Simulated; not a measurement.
# OF2, a composed functional: a self-consistent calculation at fixed positions

Program: an electronic-structure code (development build), plane waves with its own PAW datasets. The system is an isolated atom, molecule or cluster in a periodic box.

## Input

Lengths are in Å, energies in eV and positions fractional. Keys for the starting density, mixing and convergence are left out.

```yaml
crystal:
  lattice:
    - [13.935073, 0.0, 0.0]
    - [0.0, 13.935073, 0.0]
    - [0.0, 0.0, 13.935073]
  atoms:
    - { symbol: O, position: [0.5, 0.5, 0.5] }
    - { symbol: F, position: [0.5, 0.5, 0.591740239] }
    - { symbol: F, position: [0.5, 0.5, 0.408259761] }
kpoints:
  mp_grid: { grid: [1, 1, 1], shift: [0, 0, 0] }
magnetization:
  spin_polarized: false
scf:
  occupations: { method: fermi_dirac }
hamiltonian:
  pseudopotentials: { kind: paw }
  xc:
    exchange: pbe
    correlation: pbe
    exx: { coeff: 0.136, omega: 0.12 }
basis:
  ecutwfc: 420
```

## Result

- Free energy: -2168.4045 eV per cell, -722.8015 eV per atom (its zero depends on the PAW datasets)
- Valence electrons: 20
- k-points at the start of the run: 1
- Spin: not polarised

Electrons near each atom are the smooth valence density's integral over a sphere (radii in Å: O 0.95, F 0.96). The spheres may overlap, only waves up to 11 Å⁻¹ are summed, and the values aren't ionic charges.

| Atom | Electrons |
|---|---|
| O 1 | 6.31 |
| F 2 | 6.88 |
| F 3 | 6.88 |

Long-wave Fourier components of the smooth valence density, as its integral over the cell times exp(-iG·r), in electrons:

| h k l | d, Å | Re | Im |
|---|---|---|---|
| 0 0 1 | 13.935 | -17.5 | 0.00 |
| 0 1 0 | 13.935 | -19.7 | 0.00 |
| 1 0 0 | 13.935 | -19.7 | 0.00 |
| 0 1 1 | 9.854 | 17.2 | 0.00 |
| 0 1 -1 | 9.854 | 17.2 | 0.00 |
| 1 0 1 | 9.854 | 17.2 | 0.00 |
| 1 0 -1 | 9.854 | 17.2 | 0.00 |
| 1 1 0 | 9.854 | 19.4 | 0.00 |
| 1 -1 0 | 9.854 | 19.4 | 0.00 |
| 1 1 1 | 8.045 | -16.9 | 0.00 |
| 1 1 -1 | 8.045 | -16.9 | 0.00 |
| 1 -1 1 | 8.045 | -16.9 | 0.00 |
| 1 -1 -1 | 8.045 | -16.9 | 0.00 |
| 0 0 2 | 6.968 | 11.0 | 0.00 |

This state isn't known to be the ground state.
